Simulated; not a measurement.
# Sn2Zr6, LDA: a self-consistent calculation at fixed positions

Program: an electronic-structure code (development build), plane waves with its own PAW datasets. The cell is strained, with displaced atoms. It was generated, and needn't be a real material.

## Input

Lengths are in Å, energies in eV and positions fractional. Keys for the starting density, mixing and convergence are left out.

```yaml
crystal:
  lattice:
    - [5.617931, 0.001468, 0.002753]
    - [0.001468, 5.614428, -0.000605]
    - [0.002753, -0.000605, 5.620389]
  atoms:
    - { symbol: Sn, position: [0.976629, 0.963722, 0.026305] }
    - { symbol: Sn, position: [0.51043, 0.477342, 0.529286] }
    - { symbol: Zr, position: [0.269315, 0.022774, 0.503394] }
    - { symbol: Zr, position: [0.48801, 0.765273, 0.004613] }
    - { symbol: Zr, position: [0.74396, 0.02107, 0.433295] }
    - { symbol: Zr, position: [0.51211, 0.261801, 0.992744] }
    - { symbol: Zr, position: [0.008491, 0.487431, 0.739324] }
    - { symbol: Zr, position: [0.983326, 0.529375, 0.236925] }
kpoints:
  mp_grid: { grid: [3, 3, 3], shift: [0.5, 0.0, 0.5] }
magnetization:
  spin_polarized: false
scf:
  occupations: { method: methfessel_paxton, width: 0.0271 }
hamiltonian:
  pseudopotentials: { kind: paw }
  xc: lda
basis:
  ecutwfc: 420
```

## Result

- Free energy: -36225.5892 eV per cell, -4528.1986 eV per atom (its zero depends on the PAW datasets)
- Energy extrapolated to zero smearing: -36225.5889 eV per cell
- Valence electrons: 100
- k-points at the start of the run: 14
- Spin: not polarised

Electrons near each atom are the smooth valence density's integral over a sphere (radii in Å: Sn 1.40, Zr 1.40). The spheres may overlap, only waves up to 11 Å⁻¹ are summed, and the values aren't ionic charges.

| Atom | Electrons |
|---|---|
| Sn 1 | 12.58 |
| Sn 2 | 12.52 |
| Zr 3 | 10.14 |
| Zr 4 | 10.17 |
| Zr 5 | 10.28 |
| Zr 6 | 10.18 |
| Zr 7 | 10.13 |
| Zr 8 | 10.20 |

Long-wave Fourier components of the smooth valence density, as its integral over the cell times exp(-iG·r), in electrons:

| h k l | d, Å | Re | Im |
|---|---|---|---|
| 0 0 1 | 5.620 | 1.02 | -3.37 |
| 1 0 0 | 5.618 | -1.64 | 3.10 |
| 0 1 0 | 5.614 | 0.05 | -0.67 |
| 1 0 1 | 3.975 | 10.1 | -1.97 |
| 0 1 -1 | 3.973 | 1.74 | 12.5 |
| 1 1 0 | 3.972 | 3.40 | 5.10 |
| 0 1 1 | 3.972 | 7.54 | -0.74 |
| 1 0 -1 | 3.971 | 0.65 | 5.02 |
| 1 -1 0 | 3.970 | 2.06 | -4.35 |
| 1 1 1 | 3.245 | 4.70 | 2.86 |
| 1 -1 1 | 3.244 | 0.58 | 1.84 |
| 1 1 -1 | 3.243 | -2.04 | 2.84 |
| 1 -1 -1 | 3.241 | -0.93 | 0.99 |
| 0 0 2 | 2.810 | 23.9 | -2.84 |

This state isn't known to be the ground state.
